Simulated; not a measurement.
# Ni2Be4, PBE: a self-consistent calculation at fixed positions

Program: an electronic-structure code (development build), plane waves with its own PAW datasets. The cell is a known structure type with other elements put in, then strained and with its atoms displaced. It was generated, and needn't be a real material.

## Input

Lengths are in Å, energies in eV and positions fractional. Keys for the starting density, mixing and convergence are left out.

```yaml
crystal:
  lattice:
    - [4.061625, 0.019635, 0.011981]
    - [0.022368, 4.735314, 0.007132]
    - [0.006552, 0.003424, 2.221666]
  atoms:
    - { symbol: Ni, position: [0.995605, 0.006536, 0.014713] }
    - { symbol: Ni, position: [0.503796, 0.494479, 0.502812] }
    - { symbol: Be, position: [0.16301, 0.36858, 0.988749] }
    - { symbol: Be, position: [0.822108, 0.635622, 0.988103] }
    - { symbol: Be, position: [0.680008, 0.132434, 0.496563] }
    - { symbol: Be, position: [0.337641, 0.863734, 0.477924] }
kpoints:
  mp_grid: { grid: [5, 4, 8], shift: [0.0, 0.0, 0.5] }
magnetization:
  spin_polarized: false
scf:
  occupations: { method: fermi_dirac }
  lower_state_search: "off"
hamiltonian:
  pseudopotentials: { kind: paw }
  xc: pbe
basis:
  ecutwfc: 420
```

## Result

- Free energy: -12042.4477 eV per cell, -2007.0746 eV per atom (its zero depends on the PAW datasets)
- Energy extrapolated to zero smearing: -12042.4184 eV per cell
- Valence electrons: 44
- k-points at the start of the run: 80
- Spin: not polarised

Electrons near each atom are the smooth valence density's integral over a sphere (radii in Å: Ni 1.38, Be 1.31). The spheres may overlap, only waves up to 11 Å⁻¹ are summed, and the values aren't ionic charges.

| Atom | Electrons |
|---|---|
| Ni 1 | 19.23 |
| Ni 2 | 19.22 |
| Be 3 | 3.69 |
| Be 4 | 3.81 |
| Be 5 | 4.18 |
| Be 6 | 3.55 |

Long-wave Fourier components of the smooth valence density, as its integral over the cell times exp(-iG·r), in electrons:

| h k l | d, Å | Re | Im |
|---|---|---|---|
| 0 1 0 | 4.735 | -0.01 | -1.17 |
| 1 0 0 | 4.061 | 0.01 | 0.91 |
| 1 1 0 | 3.097 | 26.9 | -0.10 |
| 1 -1 0 | 3.068 | 26.8 | 0.28 |
| 0 2 0 | 2.368 | 23.7 | -0.19 |
| 0 0 1 | 2.222 | -0.05 | -0.86 |
| 1 2 0 | 2.054 | 0.42 | -1.05 |
| 1 -2 0 | 2.037 | -0.40 | 2.16 |
| 2 0 0 | 2.031 | 20.8 | 0.08 |
| 0 1 1 | 2.014 | 20.7 | -1.26 |
| 0 1 -1 | 2.009 | 20.7 | 1.11 |
| 1 0 1 | 1.954 | 20.5 | -1.10 |
| 1 0 -1 | 1.944 | 20.3 | 1.15 |
| 2 1 0 | 1.873 | 0.03 | 0.29 |

This state isn't known to be the ground state.
